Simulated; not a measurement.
# Al4Eu2, PBE: a self-consistent calculation at fixed positions

Program: an electronic-structure code (development build), plane waves with its own PAW datasets. The cell is strained, with displaced atoms. It was generated, and needn't be a real material.

## Input

Lengths are in Å, energies in eV and positions fractional. Keys for the starting density, mixing and convergence are left out.

```yaml
crystal:
  lattice:
    - [-0.028387, 4.044666, 4.082854]
    - [4.044453, -0.017639, 4.072107]
    - [4.047567, 4.037033, -0.020753]
  atoms:
    - { symbol: Al, position: [0.627398, 0.588107, 0.643005] }
    - { symbol: Al, position: [0.131427, 0.62302, 0.634423] }
    - { symbol: Al, position: [0.633469, 0.634361, 0.113072] }
    - { symbol: Al, position: [0.614559, 0.158378, 0.602085] }
    - { symbol: Eu, position: [0.995808, 0.981647, 0.030603] }
    - { symbol: Eu, position: [0.262532, 0.271997, 0.212079] }
kpoints:
  mp_grid: { grid: [4, 4, 4], shift: [0.5, 0.0, 0.5] }
magnetization:
  spin_polarized: false
scf:
  occupations: { method: fermi_dirac }
  lower_state_search: "off"
hamiltonian:
  pseudopotentials: { kind: paw }
  xc: pbe
basis:
  ecutwfc: 420
```

## Result

- Free energy: -19672.4060 eV per cell, -3278.7343 eV per atom (its zero depends on the PAW datasets)
- Energy extrapolated to zero smearing: -19671.6063 eV per cell
- Valence electrons: 46
- k-points at the start of the run: 32
- Spin: not polarised

Electrons near each atom are the smooth valence density's integral over a sphere (radii in Å: Al 1.40, Eu 1.40). The spheres may overlap, only waves up to 11 Å⁻¹ are summed, and the values aren't ionic charges.

| Atom | Electrons |
|---|---|
| Al 1 | 2.04 |
| Al 2 | 2.02 |
| Al 3 | 2.03 |
| Al 4 | 2.04 |
| Eu 5 | 14.78 |
| Eu 6 | 14.80 |

Long-wave Fourier components of the smooth valence density, as its integral over the cell times exp(-iG·r), in electrons:

| h k l | d, Å | Re | Im |
|---|---|---|---|
| 1 0 0 | 4.713 | 9.69 | -10.4 |
| 0 0 1 | 4.701 | 13.8 | -12.8 |
| 0 1 0 | 4.696 | 8.42 | -9.60 |
| 1 1 1 | 4.669 | 10.2 | 10.4 |
| 1 1 0 | 4.088 | 0.53 | 4.38 |
| 0 1 1 | 4.060 | 0.17 | -2.14 |
| 1 0 1 | 4.050 | 0.19 | -3.90 |
| 1 0 -1 | 2.892 | 17.8 | -0.81 |
| 0 1 -1 | 2.881 | 17.3 | -0.19 |
| 1 -1 0 | 2.876 | 18.4 | -0.48 |
| 2 1 1 | 2.873 | 18.4 | -0.75 |
| 1 2 1 | 2.869 | 18.3 | -0.61 |
| 1 1 2 | 2.858 | 17.7 | 0.14 |
| 1 1 -1 | 2.467 | 4.09 | -4.72 |

This state isn't known to be the ground state.
